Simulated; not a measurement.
# ZrCaSi2F7, a composed functional: a self-consistent calculation at fixed positions

Program: an electronic-structure code (development build), plane waves with its own PAW datasets. The cell is a known structure type with other elements put in, then strained and with its atoms displaced. It was generated, and needn't be a real material.

## Input

Lengths are in Å, energies in eV and positions fractional. Keys for the starting density, mixing and convergence are left out.

```yaml
crystal:
  lattice:
    - [3.642625, 4.617, 0.016511]
    - [3.509519, -4.511672, -0.001835]
    - [0.981222, 0.004873, -4.8758]
  atoms:
    - { symbol: Zr, position: [0.307389, 0.711232, 0.524973] }
    - { symbol: Ca, position: [0.727568, 0.276597, 0.518191] }
    - { symbol: Si, position: [0.185108, 0.192902, 0.095852] }
    - { symbol: Si, position: [0.823812, 0.802322, 0.938557] }
    - { symbol: F, position: [0.952371, 0.065454, 0.948329] }
    - { symbol: F, position: [0.367215, 0.382344, 0.762945] }
    - { symbol: F, position: [0.652305, 0.618298, 0.236236] }
    - { symbol: F, position: [0.372739, 0.049937, 0.229849] }
    - { symbol: F, position: [0.951554, 0.659294, 0.749494] }
    - { symbol: F, position: [0.109794, 0.4465, 0.309049] }
    - { symbol: F, position: [0.601136, 0.885635, 0.751178] }
kpoints:
  mp_grid: { grid: [3, 4, 4], shift: [0.0, 0.5, 0.0] }
magnetization:
  spin_polarized: false
scf:
  occupations: { method: fermi_dirac }
  lower_state_search: "off"
hamiltonian:
  pseudopotentials: { kind: paw }
  xc:
    exchange: { pbe: { weight: 1.0, kappa: 0.791, mu: 0.2316 } }
    correlation: { pbe: { weight: 1.0, beta: 0.0745 } }
basis:
  ecutwfc: 420
```

## Result

- Free energy: -12940.8737 eV per cell, -1176.4431 eV per atom (its zero depends on the PAW datasets)
- Energy extrapolated to zero smearing: -12940.7311 eV per cell
- Valence electrons: 79
- k-points at the start of the run: 24
- Spin: not polarised

Electrons near each atom are the smooth valence density's integral over a sphere (radii in Å: Zr 1.40, Ca 1.40, Si 1.40, F 0.96). The spheres may overlap, only waves up to 11 Å⁻¹ are summed, and the values aren't ionic charges.

| Atom | Electrons |
|---|---|
| Zr 1 | 10.14 |
| Ca 2 | 8.46 |
| Si 3 | 5.06 |
| Si 4 | 7.22 |
| F 5 | 6.99 |
| F 6 | 6.74 |
| F 7 | 6.76 |
| F 8 | 6.81 |
| F 9 | 6.88 |
| F 10 | 6.75 |
| F 11 | 6.77 |

Long-wave Fourier components of the smooth valence density, as its integral over the cell times exp(-iG·r), in electrons:

| h k l | d, Å | Re | Im |
|---|---|---|---|
| 1 0 0 | 5.641 | -2.64 | -1.76 |
| 0 1 0 | 5.483 | -4.01 | 4.30 |
| 0 0 1 | 4.878 | -6.74 | 4.02 |
| 1 -1 0 | 4.563 | -1.59 | 5.44 |
| 1 0 1 | 4.009 | 1.89 | 4.19 |
| 0 1 1 | 3.962 | 5.29 | -0.10 |
| 1 1 0 | 3.506 | -4.60 | 0.95 |
| 1 0 -1 | 3.436 | 11.5 | 1.68 |
| 0 1 -1 | 3.392 | 15.3 | -3.89 |
| 1 -1 -1 | 3.339 | 22.6 | -3.13 |
| 1 -1 1 | 3.326 | 15.2 | 1.04 |
| 1 1 1 | 3.154 | -22.2 | 3.59 |
| 2 -1 0 | 2.821 | 2.38 | 3.43 |
| 2 0 0 | 2.821 | -1.50 | 3.44 |

This state isn't known to be the ground state.
